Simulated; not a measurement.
# MgAlF5, r2SCANh: a self-consistent calculation at fixed positions

Program: an electronic-structure code (development build), plane waves with its own PAW datasets. The cell is strained, with displaced atoms. It was generated, and needn't be a real material.

## Input

Lengths are in Å, energies in eV and positions fractional. Keys for the starting density, mixing and convergence are left out.

```yaml
crystal:
  lattice:
    - [0.009896, 0.000411, 3.662117]
    - [3.675193, -3.145717, 1.840853]
    - [3.710761, 3.199682, -1.820553]
  atoms:
    - { symbol: Mg, position: [0.018012, 0.993218, 0.00144] }
    - { symbol: Al, position: [0.016783, 0.508088, 0.504422] }
    - { symbol: F, position: [0.030198, 0.726525, 0.739786] }
    - { symbol: F, position: [0.991993, 0.257455, 0.258526] }
    - { symbol: F, position: [0.550342, 0.48388, 0.51395] }
    - { symbol: F, position: [0.690011, 0.784732, 0.1956] }
    - { symbol: F, position: [0.288633, 0.226239, 0.789609] }
kpoints:
  mp_grid: { grid: [4, 2, 2], shift: [0, 0, 0] }
magnetization:
  spin_polarized: false
scf:
  occupations: { method: fermi_dirac, width: 0.0187 }
hamiltonian:
  pseudopotentials: { kind: paw }
  xc: r2scanh
basis:
  ecutwfc: 500
```

## Result

The hybrid ran on the mesh above. Its free energy and density were then corrected to a 6×4×4 mesh, by adding the change that an r2SCAN run showed between the two meshes.

- Free energy: -6526.2705 eV per cell, -932.3244 eV per atom (its zero depends on the PAW datasets)
- Valence electrons: 48
- k-points at the start of the run: 12
- Spin: not polarised

Electrons near each atom are the smooth valence density's integral over a sphere (radii in Å: Mg 1.40, Al 1.40, F 0.96). The spheres may overlap, only waves up to 11 Å⁻¹ are summed, and the values aren't ionic charges.

| Atom | Electrons |
|---|---|
| Mg 1 | 9.16 |
| Al 2 | 4.77 |
| F 3 | 6.86 |
| F 4 | 6.82 |
| F 5 | 6.85 |
| F 6 | 6.79 |
| F 7 | 6.81 |

Long-wave Fourier components of the smooth valence density, as its integral over the cell times exp(-iG·r), in electrons:

| h k l | d, Å | Re | Im |
|---|---|---|---|
| 0 0 1 | 4.848 | 3.49 | 0.70 |
| 0 1 0 | 4.779 | 1.59 | -0.45 |
| 0 1 1 | 3.693 | 14.2 | -0.28 |
| 1 1 0 | 3.288 | 1.12 | -2.09 |
| 1 0 -1 | 3.274 | -1.34 | -2.14 |
| 0 1 -1 | 3.173 | 14.5 | 2.78 |
| 1 0 0 | 3.172 | 9.98 | -0.11 |
| 1 1 -1 | 3.171 | 11.4 | 0.00 |
| 0 0 2 | 2.424 | -6.34 | -1.85 |
| 1 1 1 | 2.421 | -11.7 | 0.72 |
| 1 0 -2 | 2.409 | -10.3 | 0.94 |
| 1 2 0 | 2.403 | -8.42 | 0.07 |
| 1 -1 -1 | 2.392 | -9.16 | 1.68 |
| 0 2 0 | 2.389 | -7.10 | 1.15 |

This state isn't known to be the ground state.
